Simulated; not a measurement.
# Sr2N4H8, revPBE: a self-consistent calculation at fixed positions

Program: an electronic-structure code (development build), plane waves with its own PAW datasets. The cell is disordered. It was generated, and needn't be a real material.

## Input

Lengths are in Å, energies in eV and positions fractional. Keys for the starting density, mixing and convergence are left out.

```yaml
crystal:
  lattice:
    - [5.627448, -0.464682, -0.843398]
    - [0.441389, 5.246932, 0.56247]
    - [-0.125185, 0.261359, 5.895396]
  atoms:
    - { symbol: Sr, position: [0.6357, 0.482901, 0.181403] }
    - { symbol: Sr, position: [0.904966, 0.103334, 0.773322] }
    - { symbol: "N", position: [0.484641, 0.766723, 0.681379] }
    - { symbol: "N", position: [0.205702, 0.650983, 0.851304] }
    - { symbol: "N", position: [0.841919, 0.604287, 0.758053] }
    - { symbol: "N", position: [0.43777, 0.964762, 0.270871] }
    - { symbol: H, position: [0.372998, 0.064545, 0.524034] }
    - { symbol: H, position: [0.231973, 0.716707, 0.231663] }
    - { symbol: H, position: [0.082058, 0.393619, 0.093808] }
    - { symbol: H, position: [0.882706, 0.751541, 0.485196] }
    - { symbol: H, position: [0.441636, 0.432073, 0.716934] }
    - { symbol: H, position: [0.361558, 0.166987, 0.738564] }
    - { symbol: H, position: [0.343953, 0.59311, 0.464617] }
    - { symbol: H, position: [0.26331, 0.329178, 0.51494] }
kpoints:
  mp_grid: { grid: [3, 4, 3], shift: [0.0, 0.0, 0.5] }
magnetization:
  spin_polarized: false
scf:
  occupations: { method: fermi_dirac }
  lower_state_search: "off"
hamiltonian:
  pseudopotentials: { kind: paw }
  xc: revpbe
basis:
  ecutwfc: 420
```

## Result

- Free energy: -8748.7582 eV per cell, -624.9113 eV per atom (its zero depends on the PAW datasets)
- Energy extrapolated to zero smearing: -8748.6796 eV per cell
- Valence electrons: 48
- k-points at the start of the run: 19
- Spin: not polarised

Electrons near each atom are the smooth valence density's integral over a sphere (radii in Å: Sr 1.40, N 1.02, H 0.66). The spheres may overlap, only waves up to 11 Å⁻¹ are summed, and the values aren't ionic charges.

| Atom | Electrons |
|---|---|
| Sr 1 | 7.94 |
| Sr 2 | 7.97 |
| N 3 | 4.32 |
| N 4 | 4.28 |
| N 5 | 4.37 |
| N 6 | 4.31 |
| H 7 | 0.48 |
| H 8 | 0.46 |
| H 9 | 0.53 |
| H 10 | 0.52 |
| H 11 | 0.47 |
| H 12 | 0.55 |
| H 13 | 0.51 |
| H 14 | 0.53 |

Long-wave Fourier components of the smooth valence density, as its integral over the cell times exp(-iG·r), in electrons:

| h k l | d, Å | Re | Im |
|---|---|---|---|
| 0 0 1 | 5.750 | 1.98 | 8.64 |
| 1 0 0 | 5.624 | -4.65 | 3.12 |
| 0 1 0 | 5.237 | -4.31 | 5.95 |
| 1 0 -1 | 4.418 | 4.11 | -9.07 |
| 0 1 1 | 4.193 | -7.38 | 1.19 |
| 1 1 0 | 3.855 | 3.93 | -6.99 |
| 1 -1 0 | 3.810 | -1.86 | 1.17 |
| 1 0 1 | 3.714 | 2.16 | 11.1 |
| 0 1 -1 | 3.615 | -0.95 | -2.74 |
| 1 -1 -1 | 3.566 | 7.84 | -2.25 |
| 1 1 -1 | 3.215 | 7.32 | -1.64 |
| 1 1 1 | 3.189 | 1.19 | 2.90 |
| 1 -1 1 | 2.892 | -8.35 | -0.09 |
| 0 0 2 | 2.875 | -15.7 | -1.09 |

This state isn't known to be the ground state.
